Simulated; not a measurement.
# La2K4V2O2, a composed functional: a self-consistent calculation at fixed positions

Program: an electronic-structure code (development build), plane waves with its own PAW datasets. The cell is disordered. It was generated, and needn't be a real material.

## Input

Lengths are in Å, energies in eV and positions fractional. Keys for the starting density, mixing and convergence are left out.

```yaml
crystal:
  lattice:
    - [6.689233, 0.486796, -0.093541]
    - [0.621286, 6.085337, -0.602737]
    - [0.169677, 0.223924, 6.068993]
  atoms:
    - { symbol: La, position: [0.373692, 0.764343, 0.310705] }
    - { symbol: La, position: [0.973805, 0.071423, 0.794805] }
    - { symbol: K, position: [0.884433, 0.765307, 0.193826] }
    - { symbol: K, position: [0.613431, 0.503965, 0.869804] }
    - { symbol: K, position: [0.985275, 0.253348, 0.30556] }
    - { symbol: K, position: [0.464907, 0.02992, 0.830975] }
    - { symbol: V, position: [0.53988, 0.271632, 0.270077] }
    - { symbol: V, position: [0.995154, 0.592696, 0.668366] }
    - { symbol: O, position: [0.316581, 0.152517, 0.47916] }
    - { symbol: O, position: [0.669638, 0.521549, 0.467302] }
kpoints:
  mp_grid: { grid: [3, 3, 3], shift: [0.0, 0.0, 0.0] }
magnetization:
  spin_polarized: false
scf:
  occupations: { method: fermi_dirac }
  lower_state_search: "off"
hamiltonian:
  pseudopotentials: { kind: paw }
  xc: { exchange: r2scan, correlation: pbesol }
basis:
  ecutwfc: 500
```

## Result

- Free energy: -25704.7750 eV per cell, -2570.4775 eV per atom (its zero depends on the PAW datasets)
- Energy extrapolated to zero smearing: -25704.6139 eV per cell
- Valence electrons: 96
- k-points at the start of the run: 14
- Spin: not polarised

Electrons near each atom are the smooth valence density's integral over a sphere (radii in Å: La 1.40, K 1.40, V 1.40, O 0.95). The spheres may overlap, only waves up to 11 Å⁻¹ are summed, and the values aren't ionic charges.

| Atom | Electrons |
|---|---|
| La 1 | 8.25 |
| La 2 | 8.33 |
| K 3 | 7.97 |
| K 4 | 8.00 |
| K 5 | 8.03 |
| K 6 | 7.98 |
| V 7 | 11.87 |
| V 8 | 11.75 |
| O 9 | 5.61 |
| O 10 | 5.62 |

Long-wave Fourier components of the smooth valence density, as its integral over the cell times exp(-iG·r), in electrons:

| h k l | d, Å | Re | Im |
|---|---|---|---|
| 1 0 0 | 6.603 | -2.05 | 7.39 |
| 0 0 1 | 6.063 | -10.1 | -4.94 |
| 0 1 0 | 6.041 | -4.81 | -5.47 |
| 1 1 0 | 4.906 | -2.34 | -3.85 |
| 1 0 1 | 4.528 | -2.69 | 16.1 |
| 0 1 -1 | 4.420 | 12.9 | 2.71 |
| 1 0 -1 | 4.406 | -2.71 | -5.09 |
| 0 1 1 | 4.152 | 0.43 | 2.64 |
| 1 -1 0 | 4.112 | -0.36 | -21.6 |
| 1 1 -1 | 3.872 | 2.77 | 12.0 |
| 1 1 1 | 3.758 | 8.60 | -3.50 |
| 1 -1 1 | 3.502 | 3.82 | 1.23 |
| 1 -1 -1 | 3.313 | 1.87 | 8.29 |
| 2 0 0 | 3.301 | 26.6 | 5.20 |

This state isn't known to be the ground state.
